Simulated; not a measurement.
# NiF6Pt, r2SCAN with spin-orbit coupling: a self-consistent calculation at fixed positions

Program: an electronic-structure code (development build), plane waves with its own PAW datasets. The cell is strained, with displaced atoms. It was generated, and needn't be a real material.

## Input

Lengths are in Å, energies in eV and positions fractional. Keys for the starting density, mixing and convergence are left out.

```yaml
crystal:
  lattice:
    - [4.978975, 0.124661, 0.04314]
    - [-2.381528, 4.249004, -0.088565]
    - [-2.413599, 1.303227, 4.387493]
  atoms:
    - { symbol: Ni, position: [0.491822, 0.509731, 0.507729] }
    - { symbol: F, position: [0.243283, 0.088796, 0.77495] }
    - { symbol: F, position: [0.891917, 0.374499, 0.773765] }
    - { symbol: F, position: [0.623217, 0.785965, 0.75209] }
    - { symbol: F, position: [0.774517, 0.872753, 0.237768] }
    - { symbol: F, position: [0.109918, 0.622555, 0.243801] }
    - { symbol: F, position: [0.406691, 0.263925, 0.276738] }
    - { symbol: Pt, position: [0.99691, 0.969752, 0.016029] }
kpoints:
  mp_grid: { grid: [4, 4, 4], shift: [0.0, 0.0, 0.5] }
magnetization:
  noncollinear: true
  spin_orbit: true
scf:
  occupations: { method: fermi_dirac }
hamiltonian:
  pseudopotentials: { kind: paw_fr }
  xc: r2scan
basis:
  ecutwfc: 500
```

## Result

- Free energy: -23207.5678 eV per cell, -2900.9460 eV per atom (its zero depends on the PAW datasets)
- Energy extrapolated to zero smearing: -23207.4527 eV per cell
- Valence electrons: 78
- k-points at the start of the run: 32
- Spin: spinor wavefunctions, with every site's spin moment under 0.01 μB

Electrons near each atom are the smooth valence density's integral over a sphere (radii in Å: Ni 1.38, F 0.96, Pt 1.40). The spheres may overlap, only waves up to 11 Å⁻¹ are summed, and the values aren't ionic charges.

| Atom | Electrons |
|---|---|
| Ni 1 | 17.81 |
| F 2 | 6.80 |
| F 3 | 6.73 |
| F 4 | 6.82 |
| F 5 | 6.94 |
| F 6 | 6.89 |
| F 7 | 6.73 |
| Pt 8 | 18.51 |

Long-wave Fourier components of the smooth valence density, as its integral over the cell times exp(-iG·r), in electrons:

| h k l | d, Å | Re | Im |
|---|---|---|---|
| 0 0 1 | 4.429 | -0.09 | -0.61 |
| 1 0 0 | 4.181 | -0.61 | 0.23 |
| 0 1 0 | 4.135 | -0.51 | 4.24 |
| 1 -1 -1 | 3.982 | -0.16 | -0.73 |
| 1 0 -1 | 3.671 | 31.4 | 3.41 |
| 1 -1 0 | 3.612 | 29.4 | -1.33 |
| 0 1 1 | 3.561 | 30.6 | 2.72 |
| 0 1 -1 | 2.672 | 18.6 | 0.52 |
| 1 0 1 | 2.652 | 20.9 | -0.30 |
| 1 -1 -2 | 2.570 | 16.0 | 2.96 |
| 1 1 0 | 2.542 | 8.25 | 3.08 |
| 2 -1 -1 | 2.487 | 4.67 | 3.36 |
| 1 -2 -1 | 2.433 | 8.08 | -1.43 |
| 1 -1 1 | 2.281 | -6.43 | -4.05 |

A later search on this cell and these settings reached a state 208 meV per atom lower, so the state above isn't the ground state.
